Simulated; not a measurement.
# K2La2Ti2O8, PBEsol: a self-consistent calculation at fixed positions

Program: an electronic-structure code (development build), plane waves with its own PAW datasets. The cell is a slab in vacuum. It was generated, and needn't be a real material.

## Input

Lengths are in Å, energies in eV and positions fractional. Keys for the starting density, mixing and convergence are left out.

```yaml
crystal:
  lattice:
    - [3.881382, 0.0, 0.0]
    - [0.170101, 13.620315, 0.0]
    - [0.0, 0.0, 16.46980082]
  atoms:
    - { symbol: K, position: [0.256124, 0.612648, 0.56774473] }
    - { symbol: K, position: [0.768363, 0.402134, 0.43751863] }
    - { symbol: La, position: [0.282192, 0.910149, 0.55744141] }
    - { symbol: La, position: [0.75114, 0.110518, 0.43985446] }
    - { symbol: Ti, position: [0.735518, 0.74107, 0.43977597] }
    - { symbol: Ti, position: [0.255525, 0.256415, 0.56422626] }
    - { symbol: O, position: [0.228347, 0.774421, 0.44045672] }
    - { symbol: O, position: [0.767433, 0.779309, 0.55126788] }
    - { symbol: O, position: [0.756599, 0.22888, 0.55535766] }
    - { symbol: O, position: [0.242488, 0.228933, 0.43643109] }
    - { symbol: O, position: [0.288868, 0.404323, 0.55611916] }
    - { symbol: O, position: [0.777846, 0.616731, 0.44144237] }
    - { symbol: O, position: [0.262187, 0.07097, 0.55271843] }
    - { symbol: O, position: [0.755817, 0.938027, 0.43225528] }
kpoints:
  mp_grid: { grid: [5, 2, 1], shift: [0.0, 0.5, 0.0] }
magnetization:
  spin_polarized: false
scf:
  occupations: { method: fermi_dirac }
hamiltonian:
  pseudopotentials: { kind: paw }
  xc: pbesol
basis:
  ecutwfc: 420
efield:
  axis: 3
  dipole_correction: true
```

## Result

- Free energy: -24801.8324 eV per cell, -1771.5595 eV per atom (its zero depends on the PAW datasets)
- Energy extrapolated to zero smearing: -24801.8298 eV per cell
- Valence electrons: 112
- k-points at the start of the run: 5
- Spin: not polarised

Electrons near each atom are the smooth valence density's integral over a sphere (radii in Å: K 1.40, La 1.40, Ti 1.40, O 0.95). The spheres may overlap, only waves up to 11 Å⁻¹ are summed, and the values aren't ionic charges.

| Atom | Electrons |
|---|---|
| K 1 | 7.83 |
| K 2 | 7.83 |
| La 3 | 8.23 |
| La 4 | 8.21 |
| Ti 5 | 12.03 |
| Ti 6 | 11.06 |
| O 7 | 5.63 |
| O 8 | 5.60 |
| O 9 | 5.65 |
| O 10 | 5.55 |
| O 11 | 5.47 |
| O 12 | 5.67 |
| O 13 | 5.58 |
| O 14 | 5.48 |

Long-wave Fourier components of the smooth valence density, as its integral over the cell times exp(-iG·r), in electrons:

| h k l | d, Å | Re | Im |
|---|---|---|---|
| 0 0 1 | 16.470 | -102 | -0.90 |
| 0 1 0 | 13.620 | 7.00 | -0.11 |
| 0 1 1 | 10.496 | -1.51 | -0.52 |
| 0 1 -1 | 10.496 | -11.3 | 0.58 |
| 0 0 2 | 8.235 | 75.9 | 1.41 |
| 0 1 2 | 7.047 | -4.23 | 0.90 |
| 0 1 -2 | 7.047 | 13.9 | -0.57 |
| 0 2 0 | 6.810 | -23.4 | -1.23 |
| 0 2 1 | 6.293 | 20.2 | 1.63 |
| 0 2 -1 | 6.293 | 23.0 | 0.56 |
| 0 0 3 | 5.490 | -40.6 | -1.29 |
| 0 2 2 | 5.248 | -14.2 | -1.69 |
| 0 2 -2 | 5.248 | -19.0 | 0.25 |
| 0 1 3 | 5.092 | 9.00 | -0.77 |

This state isn't known to be the ground state.
